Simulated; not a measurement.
# O3PbTi, r2SCAN: a self-consistent calculation at fixed positions

Program: an electronic-structure code (development build), plane waves with its own PAW datasets. The cell is strained, with displaced atoms. It was generated, and needn't be a real material.

## Input

Lengths are in Å, energies in eV and positions fractional. Keys for the starting density, mixing and convergence are left out.

```yaml
crystal:
  lattice:
    - [3.92122973, 0.06042327, 0.05847865]
    - [0.06042327, 4.01586224, -0.08214939]
    - [0.06193743, -0.08700819, 4.15667739]
  atoms:
    - { symbol: O, position: [0.48648742, 0.01765944, 0.58875894] }
    - { symbol: O, position: [0.98314262, 0.50138996, 0.61843871] }
    - { symbol: O, position: [0.51783358, 0.49214747, 0.130156] }
    - { symbol: Pb, position: [0.02547251, 0.01964996, 0.00586203] }
    - { symbol: Ti, position: [0.50427555, 0.48343052, 0.53949033] }
kpoints:
  mp_grid: { grid: [5, 5, 4], shift: [0.0, 0.0, 0.5] }
magnetization:
  spin_polarized: false
scf:
  occupations: { method: fermi_dirac, width: 0.0573 }
  lower_state_search: "off"
hamiltonian:
  pseudopotentials: { kind: paw }
  xc: r2scan
basis:
  ecutwfc: 500
```

## Result

- Free energy: -16135.5845 eV per cell, -3227.1169 eV per atom (its zero depends on the PAW datasets)
- Energy extrapolated to zero smearing: -16135.5845 eV per cell
- Valence electrons: 44
- k-points at the start of the run: 50
- Spin: not polarised

Electrons near each atom are the smooth valence density's integral over a sphere (radii in Å: O 0.95, Pb 1.40, Ti 1.40). The spheres may overlap, only waves up to 11 Å⁻¹ are summed, and the values aren't ionic charges.

| Atom | Electrons |
|---|---|
| O 1 | 5.72 |
| O 2 | 5.73 |
| O 3 | 5.76 |
| Pb 4 | 11.78 |
| Ti 5 | 12.18 |

Long-wave Fourier components of the smooth valence density, as the integral over the cell of the density times exp(-iG·r), in electrons:

| h k l | d, Å | Re | Im |
|---|---|---|---|
| 0 0 1 | 4.153 | -3.65 | 4.24 |
| 0 1 0 | 4.012 | -4.40 | -2.86 |
| 1 0 0 | 3.918 | -4.43 | -0.54 |
| 0 1 -1 | 2.948 | 10.3 | -0.52 |
| 1 0 1 | 2.895 | 11.5 | 0.88 |
| 1 1 0 | 2.848 | 9.22 | -2.00 |
| 0 1 1 | 2.826 | 10.3 | 0.66 |
| 1 0 -1 | 2.807 | 10.9 | -2.83 |
| 1 -1 0 | 2.760 | 9.22 | -3.18 |
| 1 1 -1 | 2.357 | 8.35 | 4.07 |
| 1 -1 1 | 2.354 | 8.77 | -4.91 |
| 1 1 1 | 2.341 | 7.97 | -7.94 |
| 1 -1 -1 | 2.247 | 7.38 | 6.68 |
| 0 0 2 | 2.076 | 10.4 | -12.0 |

This state isn't known to be the ground state.
